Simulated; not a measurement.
# Mn2I4, PBE with spin-orbit coupling: a self-consistent calculation at fixed positions

Program: an electronic-structure code (development build), plane waves with its own PAW datasets. The cell is a crystal's, with a point defect. It was generated, and needn't be a real material.

## Input

Lengths are in Å, energies in eV and positions fractional. Keys for the starting density, mixing and convergence are left out.

```yaml
crystal:
  lattice:
    - [6.301589, 3.677657, -0.00571]
    - [-2.11909, 3.709804, -0.021394]
    - [4.223196, -0.049151, 6.886537]
  atoms:
    - { symbol: Mn, position: [0.999786, 0.034793, 0.018114], spin: 4.5, spin_axis: [-0.76921, -0.12353, 0.62694] }
    - { symbol: I, position: [0.470524, 0.487876, 0.023267] }
    - { symbol: Mn, position: [0.061877, 0.595386, 0.187553], spin: 4.5, spin_axis: [-0.76921, -0.12353, 0.62694] }
    - { symbol: I, position: [0.534997, 0.023709, 0.277192] }
    - { symbol: I, position: [0.487347, 0.77227, 0.689943] }
    - { symbol: I, position: [0.003377, 0.25953, 0.678189] }
kpoints:
  mp_grid: { grid: [3, 5, 3], shift: [0.5, 0.0, 0.0] }
magnetization:
  noncollinear: true
  spin_orbit: true
scf:
  occupations: { method: gaussian, width: 0.0121 }
hamiltonian:
  pseudopotentials: { kind: paw_fr }
  xc: pbe
basis:
  ecutwfc: 420
```

## Result

- Free energy: -37858.5133 eV per cell, -6309.7522 eV per atom (its zero depends on the PAW datasets)
- Energy extrapolated to zero smearing: -37858.5132 eV per cell
- Valence electrons: 98
- k-points at the start of the run: 45
- Spin: spinor wavefunctions
- Total spin moment of the cell: about (0.1, 0.1, -0.4) μB

Electrons near each atom are the smooth valence density's integral over a sphere (radii in Å: Mn 1.40, I 1.40). The spheres may overlap, only waves up to 11 Å⁻¹ are summed, and the values aren't ionic charges. The spin moments are the program's own, under a smooth weight round each atom that overlaps its neighbours', so an atom can show some of a neighbour's spin and they needn't add up to the total.

| Atom | Electrons | Spin moment (x, y, z), μB |
|---|---|---|
| Mn 1 | 13.76 | 1.16, 1.51, -3.39 |
| I 2 | 15.06 | -0.01, 0.02, -0.03 |
| Mn 3 | 13.88 | -1.10, -1.55, 3.29 |
| I 4 | 15.02 | 0.00, 0.03, -0.06 |
| I 5 | 15.00 | 0.00, 0.03, -0.07 |
| I 6 | 15.04 | 0.01, 0.01, -0.01 |

Long-wave Fourier components of the smooth valence density, as its integral over the cell times exp(-iG·r), in electrons:

| h k l | d, Å | Re | Im |
|---|---|---|---|
| 0 0 1 | 6.878 | 19.0 | -3.43 |
| 1 0 0 | 6.450 | -3.02 | -6.11 |
| 1 0 1 | 6.442 | 4.74 | -1.66 |
| 0 1 -1 | 4.092 | -10.6 | 1.94 |
| 0 1 0 | 4.068 | 2.69 | 1.10 |
| 1 0 -1 | 3.885 | 5.90 | -5.74 |
| 1 0 2 | 3.880 | -0.81 | -13.0 |
| 1 1 0 | 3.702 | 3.52 | -9.29 |
| 1 -1 1 | 3.672 | -0.77 | 9.36 |
| 2 0 1 | 3.648 | 1.11 | 2.02 |
| 0 0 2 | 3.439 | -12.2 | -26.8 |
| 1 1 -1 | 3.273 | -11.3 | 0.67 |
| 1 -1 2 | 3.250 | 54.5 | -9.77 |
| 1 1 1 | 3.247 | 52.6 | 23.1 |

This state isn't known to be the ground state.
